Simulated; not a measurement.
# Ga4Ti4Fe8, a composed functional: a self-consistent calculation at fixed positions

Program: an electronic-structure code (development build), plane waves with its own PAW datasets. The cell is a slab in vacuum. It was generated, and needn't be a real material.

## Input

Lengths are in Å, energies in eV and positions fractional. Keys for the starting density, mixing and convergence are left out.

```yaml
crystal:
  lattice:
    - [4.059423, 0.0, 0.0]
    - [2.031312, -3.511118, 0.0]
    - [0.0, 0.0, 29.42797245]
  atoms:
    - { symbol: Ga, position: [0.117485, 0.132332, 0.31503565] }
    - { symbol: Ga, position: [0.453197, 0.465041, 0.42927027] }
    - { symbol: Ga, position: [0.793484, 0.782046, 0.5395464] }
    - { symbol: Ga, position: [0.106565, 0.135656, 0.65570692] }
    - { symbol: Ti, position: [0.776594, 0.805843, 0.37419149] }
    - { symbol: Ti, position: [0.112814, 0.139306, 0.48534053] }
    - { symbol: Ti, position: [0.461736, 0.465092, 0.59835693] }
    - { symbol: Ti, position: [0.792635, 0.79784, 0.71115917] }
    - { symbol: Fe, position: [0.456641, 0.452546, 0.34492443] }
    - { symbol: Fe, position: [0.795391, 0.798187, 0.45863219] }
    - { symbol: Fe, position: [0.122705, 0.127321, 0.56996204] }
    - { symbol: Fe, position: [0.451465, 0.468081, 0.6833934] }
    - { symbol: Fe, position: [0.791028, 0.794096, 0.28884083] }
    - { symbol: Fe, position: [0.126306, 0.136754, 0.39960529] }
    - { symbol: Fe, position: [0.44538, 0.455603, 0.51166281] }
    - { symbol: Fe, position: [0.781194, 0.802196, 0.62644059] }
kpoints:
  mp_grid: { grid: [5, 5, 1], shift: [0.0, 0.0, 0.0] }
magnetization:
  spin_polarized: false
scf:
  occupations: { method: cold, width: 0.0756 }
  lower_state_search: "off"
hamiltonian:
  pseudopotentials: { kind: paw }
  xc:
    exchange: { pbe: { weight: 1.0, kappa: 0.996, mu: 0.1897 } }
    correlation: pbesol
efield:
  axis: 3
  dipole_correction: true
  amplitude: 0.295
basis:
  ecutwfc: 420
```

## Result

- Free energy: -60894.6870 eV per cell, -3805.9179 eV per atom (its zero depends on the PAW datasets)
- Energy extrapolated to zero smearing: -60894.6899 eV per cell
- Valence electrons: 228
- k-points at the start of the run: 13
- Spin: not polarised

Electrons near each atom are the smooth valence density's integral over a sphere (radii in Å: Ga 1.40, Ti 1.40, Fe 1.40). The spheres may overlap, only waves up to 11 Å⁻¹ are summed, and the values aren't ionic charges.

| Atom | Electrons |
|---|---|
| Ga 1 | 12.47 |
| Ga 2 | 12.70 |
| Ga 3 | 12.70 |
| Ga 4 | 12.59 |
| Ti 5 | 11.41 |
| Ti 6 | 11.46 |
| Ti 7 | 11.37 |
| Ti 8 | 10.89 |
| Fe 9 | 15.97 |
| Fe 10 | 16.21 |
| Fe 11 | 16.12 |
| Fe 12 | 16.02 |
| Fe 13 | 15.46 |
| Fe 14 | 16.16 |
| Fe 15 | 16.20 |
| Fe 16 | 16.12 |

Long-wave Fourier components of the smooth valence density, as the integral over the cell of the density times exp(-iG·r), in electrons:

| h k l | d, Å | Re | Im |
|---|---|---|---|
| 0 0 1 | 29.428 | -158 | -2.92 |
| 0 0 2 | 14.714 | 24.2 | 1.56 |
| 0 0 3 | 9.809 | 46.1 | 1.40 |
| 0 0 4 | 7.357 | -20.7 | -0.63 |
| 0 0 5 | 5.886 | -23.9 | -2.93 |
| 0 0 6 | 4.905 | 22.0 | 2.99 |
| 0 0 7 | 4.204 | 8.34 | 2.04 |
| 0 0 8 | 3.679 | -16.8 | -5.77 |
| 1 1 0 | 3.515 | -7.62 | 8.09 |
| 1 0 0 | 3.514 | 1.11 | 9.71 |
| 0 1 0 | 3.511 | -0.28 | 7.70 |
| 1 1 1 | 3.490 | -1.26 | 2.42 |
| 1 1 -1 | 3.490 | 5.01 | -8.04 |
| 1 0 1 | 3.489 | -0.56 | -6.72 |

This state isn't known to be the ground state. Spin polarisation was switched off, and a magnetic state may lie much lower.
